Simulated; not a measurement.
# ScOs3, r2SCAN: a self-consistent calculation at fixed positions

Program: an electronic-structure code (development build), plane waves with its own PAW datasets. The cell is a known structure type with other elements put in, at an estimated volume. It was generated, and needn't be a real material.

## Input

Lengths are in Å, energies in eV and positions fractional. Keys for the starting density, mixing and convergence are left out.

```yaml
crystal:
  lattice:
    - [0.0, 0.0, 4.83313591]
    - [2.76578423, 0.0, 0.0]
    - [1.38289211, 4.49887482, -2.41656845]
  atoms:
    - { symbol: Sc, position: [0.981, 0.0, 0.0] }
    - { symbol: Os, position: [0.5, 0.5, 0.0] }
    - { symbol: Os, position: [0.062, 0.2455, 0.509] }
    - { symbol: Os, position: [0.553, 0.7545, 0.491] }
kpoints:
  mp_grid: { grid: [4, 7, 4], shift: [0.0, 0.0, 0.5] }
magnetization:
  spin_polarized: false
scf:
  occupations: { method: cold, width: 0.2148 }
  lower_state_search: "off"
hamiltonian:
  pseudopotentials: { kind: paw }
  xc: r2scan
basis:
  ecutwfc: 500
```

## Result

- Free energy: -36333.5867 eV per cell, -9083.3967 eV per atom (its zero depends on the PAW datasets)
- Energy extrapolated to zero smearing: -36333.5819 eV per cell
- Valence electrons: 59
- k-points at the start of the run: 36
- Spin: not polarised

Electrons near each atom are the smooth valence density's integral over a sphere (radii in Å: Sc 1.40, Os 1.40). The spheres may overlap, only waves up to 11 Å⁻¹ are summed, and the values aren't ionic charges.

| Atom | Electrons |
|---|---|
| Sc 1 | 10.10 |
| Os 2 | 15.07 |
| Os 3 | 15.02 |
| Os 4 | 15.02 |

Long-wave Fourier components of the smooth valence density, as its integral over the cell times exp(-iG·r), in electrons:

| h k l | d, Å | Re | Im |
|---|---|---|---|
| 0 0 1 | 4.499 | -3.87 | 0.00 |
| 1 0 0 | 4.258 | -4.12 | 0.37 |
| 1 0 -1 | 4.258 | -4.12 | 0.37 |
| 0 1 0 | 2.644 | -1.72 | 0.00 |
| 0 1 1 | 2.644 | -1.73 | 0.00 |
| 1 0 1 | 2.548 | -1.80 | 1.87 |
| 1 0 -2 | 2.548 | -1.80 | 1.87 |
| 2 0 -1 | 2.417 | 1.38 | 10.4 |
| 1 1 0 | 2.401 | 7.10 | -12.3 |
| 1 -1 -1 | 2.401 | 7.10 | -12.3 |
| 0 0 2 | 2.249 | 23.2 | 0.00 |
| 2 0 0 | 2.129 | 18.3 | -6.43 |
| 2 0 -2 | 2.129 | 18.3 | -6.43 |
| 1 1 1 | 2.118 | 14.0 | 11.0 |

This state isn't known to be the ground state.
